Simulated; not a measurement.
# Er3Ge2NiAl3, PBE: a self-consistent calculation at fixed positions

Program: an electronic-structure code (development build), plane waves with its own PAW datasets. The cell is strained, with displaced atoms. It was generated, and needn't be a real material.

## Input

Lengths are in Å, energies in eV and positions fractional. Keys for the starting density, mixing and convergence are left out.

```yaml
crystal:
  lattice:
    - [6.946288, 0.027809, -0.00838]
    - [-3.449061, 6.030686, 0.154652]
    - [-0.005085, 0.105423, 4.096334]
  atoms:
    - { symbol: Er, position: [0.988982, 0.436333, 0.51548] }
    - { symbol: Er, position: [0.397953, 0.967499, 0.511872] }
    - { symbol: Er, position: [0.581687, 0.575312, 0.51253] }
    - { symbol: Ge, position: [0.67354, 0.385449, 0.060593] }
    - { symbol: Ge, position: [0.351075, 0.668057, 0.05832] }
    - { symbol: Ni, position: [0.999018, 0.050135, 0.565752] }
    - { symbol: Al, position: [0.763563, 0.97358, 0.984219] }
    - { symbol: Al, position: [0.178162, 0.202955, 0.952561] }
    - { symbol: Al, position: [0.952133, 0.74468, 0.041879] }
kpoints:
  mp_grid: { grid: [3, 3, 5], shift: [0.0, 0.5, 0.5] }
magnetization:
  spin_polarized: false
scf:
  occupations: { method: fermi_dirac }
  lower_state_search: "off"
hamiltonian:
  pseudopotentials: { kind: paw }
  xc: pbe
basis:
  ecutwfc: 420
```

## Result

- Free energy: -52303.4704 eV per cell, -5811.4967 eV per atom (its zero depends on the PAW datasets)
- Energy extrapolated to zero smearing: -52302.6550 eV per cell
- Valence electrons: 121
- k-points at the start of the run: 23
- Spin: not polarised

Electrons near each atom are the smooth valence density's integral over a sphere (radii in Å: Er 1.40, Ge 1.40, Ni 1.38, Al 1.40). The spheres may overlap, only waves up to 11 Å⁻¹ are summed, and the values aren't ionic charges.

| Atom | Electrons |
|---|---|
| Er 1 | 20.13 |
| Er 2 | 20.02 |
| Er 3 | 20.24 |
| Ge 4 | 13.28 |
| Ge 5 | 13.18 |
| Ni 6 | 17.95 |
| Al 7 | 2.37 |
| Al 8 | 2.53 |
| Al 9 | 2.33 |

Long-wave Fourier components of the smooth valence density, as its integral over the cell times exp(-iG·r), in electrons:

| h k l | d, Å | Re | Im |
|---|---|---|---|
| 1 0 0 | 6.042 | -6.67 | 1.26 |
| 0 1 0 | 6.039 | -13.5 | 3.16 |
| 1 -1 0 | 6.000 | -5.72 | 2.19 |
| 0 0 1 | 4.092 | -40.8 | 2.42 |
| 1 1 0 | 3.495 | 17.3 | -40.9 |
| 2 -1 0 | 3.473 | 13.3 | 30.3 |
| 1 -2 0 | 3.471 | 12.5 | -5.65 |
| 0 1 1 | 3.470 | -7.78 | 11.4 |
| 1 -1 -1 | 3.425 | -1.76 | -9.37 |
| 1 0 1 | 3.425 | -11.1 | 11.0 |
| 1 0 -1 | 3.353 | -12.2 | -7.61 |
| 1 -1 1 | 3.338 | -6.83 | 4.50 |
| 0 1 -1 | 3.311 | -13.3 | -6.90 |
| 2 0 0 | 3.021 | 30.9 | 5.03 |

This state isn't known to be the ground state.
